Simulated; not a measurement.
# Hf2Hg4, PBE0: a self-consistent calculation at fixed positions

Program: an electronic-structure code (development build), plane waves with its own PAW datasets. The cell is a known structure type with other elements put in, at an estimated volume, with no exact symmetry. It was generated, and needn't be a real material.

## Input

Lengths are in Å, energies in eV and positions fractional. Keys for the starting density, mixing and convergence are left out.

```yaml
crystal:
  lattice:
    - [0.03715978, 4.07443202, 4.10017812]
    - [4.19825342, -0.03391343, 4.17125134]
    - [4.21063308, 4.1578849, -0.0462931]
  atoms:
    - { symbol: Hf, position: [0.990965, 0.004719, 0.978573] }
    - { symbol: Hf, position: [0.251429, 0.23504, 0.242742] }
    - { symbol: Hg, position: [0.63313, 0.608519, 0.657881] }
    - { symbol: Hg, position: [0.14836, 0.643509, 0.544238] }
    - { symbol: Hg, position: [0.593532, 0.660305, 0.147879] }
    - { symbol: Hg, position: [0.59499, 0.152749, 0.608866] }
kpoints:
  mp_grid: { grid: [2, 2, 2], shift: [0, 0, 0] }
magnetization:
  spin_polarized: false
scf:
  occupations: { method: fermi_dirac, width: 0.1085 }
hamiltonian:
  pseudopotentials: { kind: paw }
  xc: pbe0
basis:
  ecutwfc: 420
```

## Result

The hybrid ran on the mesh above. Its free energy and density were then corrected to a 4×4×4 mesh, by adding the change that a PBE run showed between the two meshes.

- Free energy: -86691.3993 eV per cell, -14448.5666 eV per atom (its zero depends on the PAW datasets)
- Valence electrons: 132
- k-points at the start of the run: 8
- Spin: not polarised

Electrons near each atom are the smooth valence density's integral over a sphere (radii in Å: Hf 1.40, Hg 1.40). The spheres may overlap, only waves up to 11 Å⁻¹ are summed, and the values aren't ionic charges.

| Atom | Electrons |
|---|---|
| Hf 1 | 23.50 |
| Hf 2 | 23.51 |
| Hg 3 | 18.63 |
| Hg 4 | 18.75 |
| Hg 5 | 18.73 |
| Hg 6 | 18.63 |

Long-wave Fourier components of the smooth valence density, as its integral over the cell times exp(-iG·r), in electrons:

| h k l | d, Å | Re | Im |
|---|---|---|---|
| 0 0 1 | 4.857 | -5.28 | -3.22 |
| 0 1 0 | 4.838 | 1.39 | 1.49 |
| 1 1 1 | 4.785 | -0.25 | -1.81 |
| 1 0 0 | 4.728 | -7.02 | -3.03 |
| 0 1 1 | 4.186 | 11.1 | -0.53 |
| 1 1 0 | 4.157 | 4.28 | -1.68 |
| 1 0 1 | 4.132 | -6.19 | 3.30 |
| 0 1 -1 | 2.973 | 31.4 | -1.03 |
| 1 2 1 | 2.959 | 32.4 | 4.27 |
| 1 1 2 | 2.958 | 30.8 | 27.2 |
| 1 0 -1 | 2.941 | 36.8 | 4.10 |
| 1 -1 0 | 2.923 | 33.2 | -1.21 |
| 2 1 1 | 2.890 | 32.6 | 10.9 |
| 0 1 2 | 2.530 | 23.1 | 29.0 |

This state isn't known to be the ground state.
